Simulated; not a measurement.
# Cd2Cu2F8, PBE with spin-orbit coupling: a self-consistent calculation at fixed positions

Program: an electronic-structure code (development build), plane waves with its own PAW datasets. The cell is strained, with displaced atoms. It was generated, and needn't be a real material.

## Input

Lengths are in Å, energies in eV and positions fractional. Keys for the starting density, mixing and convergence are left out.

```yaml
crystal:
  lattice:
    - [-0.099979, 5.486759, 0.076035]
    - [5.367287, -0.099979, -0.15395]
    - [2.78275, 2.619753, -5.199438]
  atoms:
    - { symbol: Cd, position: [0.261631, 0.288951, 0.481597] }
    - { symbol: Cd, position: [0.749625, 0.799605, 0.445045] }
    - { symbol: Cu, position: [0.501491, 0.022237, 0.986142] }
    - { symbol: Cu, position: [0.011974, 0.527631, 0.981322] }
    - { symbol: F, position: [0.778957, 0.285692, 0.756562] }
    - { symbol: F, position: [0.291141, 0.429826, 0.78214] }
    - { symbol: F, position: [0.434917, 0.91873, 0.741234] }
    - { symbol: F, position: [0.93523, 0.806088, 0.714386] }
    - { symbol: F, position: [0.684581, 0.576043, 0.30107] }
    - { symbol: F, position: [0.168449, 0.683522, 0.250322] }
    - { symbol: F, position: [0.057664, 0.196433, 0.228094] }
    - { symbol: F, position: [0.581269, 0.055077, 0.221919] }
kpoints:
  mp_grid: { grid: [4, 4, 4], shift: [0.0, 0.0, 0.5] }
magnetization:
  noncollinear: true
  spin_orbit: true
scf:
  occupations: { method: cold, width: 0.0443 }
hamiltonian:
  pseudopotentials: { kind: paw_fr }
  xc: pbe
basis:
  ecutwfc: 420
```

## Result

- Free energy: -36229.2528 eV per cell, -3019.1044 eV per atom (its zero depends on the PAW datasets)
- Energy extrapolated to zero smearing: -36229.2530 eV per cell
- Valence electrons: 134
- k-points at the start of the run: 32
- Spin: spinor wavefunctions, with every site's spin moment under 0.01 μB

Electrons near each atom are the smooth valence density's integral over a sphere (radii in Å: Cd 1.40, Cu 1.40, F 0.96). The spheres may overlap, only waves up to 11 Å⁻¹ are summed, and the values aren't ionic charges.

| Atom | Electrons |
|---|---|
| Cd 1 | 18.43 |
| Cd 2 | 18.96 |
| Cu 3 | 19.58 |
| Cu 4 | 18.80 |
| F 5 | 6.79 |
| F 6 | 6.70 |
| F 7 | 6.67 |
| F 8 | 6.68 |
| F 9 | 6.76 |
| F 10 | 6.70 |
| F 11 | 6.72 |
| F 12 | 6.76 |

Long-wave Fourier components of the smooth valence density, as its integral over the cell times exp(-iG·r), in electrons:

| h k l | d, Å | Re | Im |
|---|---|---|---|
| 0 0 1 | 5.153 | 0.53 | -4.00 |
| 1 0 0 | 4.894 | -0.76 | 0.24 |
| 0 1 1 | 4.868 | 4.25 | -4.00 |
| 1 0 1 | 4.788 | 5.07 | -4.42 |
| 0 1 0 | 4.647 | 1.55 | 1.05 |
| 1 -1 0 | 3.902 | -9.08 | 5.66 |
| 1 1 1 | 3.765 | -8.38 | 3.70 |
| 1 -1 -1 | 3.205 | -60.1 | 3.50 |
| 1 1 2 | 3.072 | -52.1 | -4.49 |
| 1 -1 1 | 3.024 | -53.0 | -15.3 |
| 1 1 0 | 3.009 | -54.3 | 15.9 |
| 0 1 2 | 2.970 | -5.98 | -10.0 |
| 1 0 -1 | 2.946 | -3.23 | -1.93 |
| 1 0 2 | 2.877 | -7.12 | -6.13 |

A later search on this cell and these settings reached a state 49 meV per atom lower, so the state above isn't the ground state.
